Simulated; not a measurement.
# Eu2, PBEsol: a self-consistent calculation at fixed positions

Program: an electronic-structure code (development build), plane waves with its own PAW datasets. The cell is a slab in vacuum. It was generated, and needn't be a real material.

## Input

Lengths are in Å, energies in eV and positions fractional. Keys for the starting density, mixing and convergence are left out.

```yaml
crystal:
  lattice:
    - [4.286725, 0.0, 0.0]
    - [-1.479792, 3.647374, 0.0]
    - [0.0, 0.0, 20.17469823]
  atoms:
    - { symbol: Eu, position: [0.726366, 0.733982, 0.42131981], spin: 7.0 }
    - { symbol: Eu, position: [0.305834, 0.198427, 0.57868019], spin: 7.0 }
kpoints:
  mp_grid: { grid: [5, 5, 1], shift: [0.5, 0.5, 0.0] }
magnetization:
  spin_polarized: true
scf:
  occupations: { method: fermi_dirac }
hamiltonian:
  pseudopotentials: { kind: paw }
  xc: pbesol
efield:
  axis: 3
  dipole_correction: true
basis:
  ecutwfc: 420
```

## Result

- Free energy: -17327.6486 eV per cell, -8663.8243 eV per atom (its zero depends on the PAW datasets)
- Energy extrapolated to zero smearing: -17327.5899 eV per cell
- Valence electrons: 34
- k-points at the start of the run: 13
- Spin: collinear
- Total spin moment of the cell: about 14.6 μB

Electrons near each atom are the smooth valence density's integral over a sphere (radii in Å: Eu 1.40). The spheres may overlap, only waves up to 11 Å⁻¹ are summed, and the values aren't ionic charges. The spin moments are the program's own, from other spheres that don't overlap.

| Atom | Electrons | Spin moment, μB |
|---|---|---|
| Eu 1 | 14.73 | 7.07 |
| Eu 2 | 14.73 | 7.07 |

Long-wave Fourier components of the smooth valence density, as its integral over the cell times exp(-iG·r), in electrons:

| h k l | d, Å | Re | Im |
|---|---|---|---|
| 0 0 1 | 20.175 | -29.5 | 0.00 |
| 0 0 2 | 10.087 | 17.6 | 0.00 |
| 0 0 3 | 6.725 | -2.77 | 0.00 |
| 0 0 4 | 5.044 | -10.5 | 0.00 |
| 0 0 5 | 4.035 | 18.8 | 0.00 |
| 1 0 0 | 3.972 | -5.79 | 0.59 |
| 1 0 1 | 3.897 | 15.7 | -1.59 |
| 1 0 -1 | 3.897 | -5.55 | 0.56 |
| 1 0 2 | 3.696 | -21.2 | 2.15 |
| 1 0 -2 | 3.696 | 15.1 | -1.53 |
| 0 1 0 | 3.647 | 2.44 | 0.53 |
| 0 1 1 | 3.589 | 8.03 | 1.73 |
| 0 1 -1 | 3.589 | -12.3 | -2.65 |
| 0 1 2 | 3.430 | -16.1 | -3.47 |

This state isn't known to be the ground state.
